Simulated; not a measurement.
# Cr8Ta4, PBE: a self-consistent calculation at fixed positions

Program: an electronic-structure code (development build), plane waves with its own PAW datasets. The cell is disordered. It was generated, and needn't be a real material.

## Input

Lengths are in Å, energies in eV and positions fractional. Keys for the starting density, mixing and convergence are left out.

```yaml
crystal:
  lattice:
    - [6.428891, -1.161198, 0.17199]
    - [-0.224524, 4.928675, -0.24018]
    - [0.246263, -0.072021, 6.002184]
  atoms:
    - { symbol: Cr, position: [0.455237, 0.309095, 0.682604] }
    - { symbol: Cr, position: [0.740868, 0.688781, 0.593175] }
    - { symbol: Cr, position: [0.738247, 0.517904, 0.083743] }
    - { symbol: Cr, position: [0.342509, 0.179672, 0.054709] }
    - { symbol: Cr, position: [0.114584, 0.335777, 0.578257] }
    - { symbol: Cr, position: [0.179924, 0.84067, 0.706935] }
    - { symbol: Ta, position: [0.464092, 0.739614, 0.945168] }
    - { symbol: Ta, position: [0.96444, 0.959953, 0.280063] }
    - { symbol: Ta, position: [0.849097, 0.097183, 0.878307] }
    - { symbol: Ta, position: [0.104908, 0.498514, 0.181438] }
    - { symbol: Cr, position: [0.419228, 0.695569, 0.423456] }
    - { symbol: Cr, position: [0.646214, 0.176846, 0.359857] }
kpoints:
  mp_grid: { grid: [3, 4, 3], shift: [0.0, 0.5, 0.0] }
magnetization:
  spin_polarized: false
scf:
  occupations: { method: fermi_dirac }
  lower_state_search: "off"
hamiltonian:
  pseudopotentials: { kind: paw }
  xc: pbe
basis:
  ecutwfc: 420
```

## Result

- Free energy: -66741.1170 eV per cell, -5561.7598 eV per atom (its zero depends on the PAW datasets)
- Energy extrapolated to zero smearing: -66740.8352 eV per cell
- Valence electrons: 164
- k-points at the start of the run: 18
- Spin: not polarised

Electrons near each atom are the smooth valence density's integral over a sphere (radii in Å: Cr 1.40, Ta 1.40). The spheres may overlap, only waves up to 11 Å⁻¹ are summed, and the values aren't ionic charges.

| Atom | Electrons |
|---|---|
| Cr 1 | 13.80 |
| Cr 2 | 13.61 |
| Cr 3 | 13.74 |
| Cr 4 | 13.64 |
| Cr 5 | 13.70 |
| Cr 6 | 13.48 |
| Ta 7 | 11.54 |
| Ta 8 | 11.55 |
| Ta 9 | 11.34 |
| Ta 10 | 11.60 |
| Cr 11 | 13.62 |
| Cr 12 | 13.51 |

Long-wave Fourier components of the smooth valence density, as its integral over the cell times exp(-iG·r), in electrons:

| h k l | d, Å | Re | Im |
|---|---|---|---|
| 1 0 0 | 6.360 | -9.53 | -2.56 |
| 0 0 1 | 5.986 | -6.00 | 1.06 |
| 0 1 0 | 4.809 | -6.81 | -2.59 |
| 1 0 1 | 4.487 | 9.04 | -2.14 |
| 1 -1 0 | 4.320 | 9.34 | 0.67 |
| 1 0 -1 | 4.242 | -9.79 | 5.74 |
| 0 1 -1 | 3.841 | 6.73 | -8.72 |
| 0 1 1 | 3.664 | -0.81 | -2.33 |
| 1 -1 1 | 3.648 | 2.89 | -0.21 |
| 1 1 0 | 3.485 | 3.90 | -1.73 |
| 1 -1 -1 | 3.375 | -5.49 | -20.5 |
| 2 0 0 | 3.180 | -5.24 | -0.71 |
| 1 1 -1 | 3.017 | -5.74 | -9.29 |
| 1 1 1 | 3.006 | -0.12 | -6.07 |

This state isn't known to be the ground state.
